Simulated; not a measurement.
# In4O8Cd2, r2SCAN: a self-consistent calculation at fixed positions

Program: an electronic-structure code (development build), plane waves with its own PAW datasets. The cell is strained, with displaced atoms. It was generated, and needn't be a real material.

## Input

Lengths are in Å, energies in eV and positions fractional. Keys for the starting density, mixing and convergence are left out.

```yaml
crystal:
  lattice:
    - [0.028906, 4.488189, 4.588561]
    - [4.524678, -0.104647, 4.722113]
    - [4.521123, 4.618187, -0.101092]
  atoms:
    - { symbol: In, position: [0.620025, 0.626572, 0.623317] }
    - { symbol: In, position: [0.152074, 0.624608, 0.623333] }
    - { symbol: In, position: [0.657616, 0.645819, 0.07984] }
    - { symbol: In, position: [0.612431, 0.147296, 0.640955] }
    - { symbol: O, position: [0.85353, 0.874819, 0.880429] }
    - { symbol: O, position: [0.818191, 0.401137, 0.392731] }
    - { symbol: O, position: [0.873662, 0.831565, 0.404563] }
    - { symbol: O, position: [0.41715, 0.787771, 0.406628] }
    - { symbol: O, position: [0.402002, 0.876081, 0.87525] }
    - { symbol: O, position: [0.348061, 0.38603, 0.423254] }
    - { symbol: O, position: [0.899862, 0.410023, 0.871724] }
    - { symbol: O, position: [0.354585, 0.453314, 0.831418] }
    - { symbol: Cd, position: [0.008668, 0.018043, 0.990681] }
    - { symbol: Cd, position: [0.246268, 0.245331, 0.275048] }
kpoints:
  mp_grid: { grid: [4, 4, 4], shift: [0.0, 0.0, 0.0] }
magnetization:
  spin_polarized: false
scf:
  occupations: { method: fermi_dirac }
  lower_state_search: "off"
hamiltonian:
  pseudopotentials: { kind: paw }
  xc: r2scan
basis:
  ecutwfc: 500
```

## Result

- Free energy: -43531.7232 eV per cell, -3109.4088 eV per atom (its zero depends on the PAW datasets)
- Energy extrapolated to zero smearing: -43531.7227 eV per cell
- Valence electrons: 140
- k-points at the start of the run: 36
- Spin: not polarised

Electrons near each atom are the smooth valence density's integral over a sphere (radii in Å: In 1.40, O 0.95, Cd 1.40). The spheres may overlap, only waves up to 11 Å⁻¹ are summed, and the values aren't ionic charges.

| Atom | Electrons |
|---|---|
| In 1 | 11.90 |
| In 2 | 12.12 |
| In 3 | 11.79 |
| In 4 | 11.42 |
| O 5 | 5.74 |
| O 6 | 5.72 |
| O 7 | 5.62 |
| O 8 | 5.80 |
| O 9 | 5.72 |
| O 10 | 5.74 |
| O 11 | 5.73 |
| O 12 | 5.80 |
| Cd 13 | 18.86 |
| Cd 14 | 18.65 |

Long-wave Fourier components of the smooth valence density, as its integral over the cell times exp(-iG·r), in electrons:

| h k l | d, Å | Re | Im |
|---|---|---|---|
| 0 1 0 | 5.405 | -4.14 | 2.39 |
| 0 0 1 | 5.401 | -1.95 | 6.05 |
| 1 1 1 | 5.250 | -2.09 | 0.68 |
| 1 0 0 | 5.206 | 0.48 | -2.19 |
| 1 1 0 | 4.701 | -2.27 | -3.06 |
| 1 0 1 | 4.601 | 6.09 | 2.18 |
| 0 1 1 | 4.508 | 4.84 | 0.74 |
| 0 1 -1 | 3.374 | 32.2 | 3.74 |
| 1 2 1 | 3.266 | 28.7 | -6.29 |
| 1 0 -1 | 3.242 | 28.9 | 7.96 |
| 1 1 2 | 3.230 | 27.8 | -11.3 |
| 1 -1 0 | 3.211 | 29.2 | 4.99 |
| 2 1 1 | 3.208 | 28.1 | -7.89 |
| 1 2 0 | 2.862 | 21.5 | 16.8 |

This state isn't known to be the ground state.
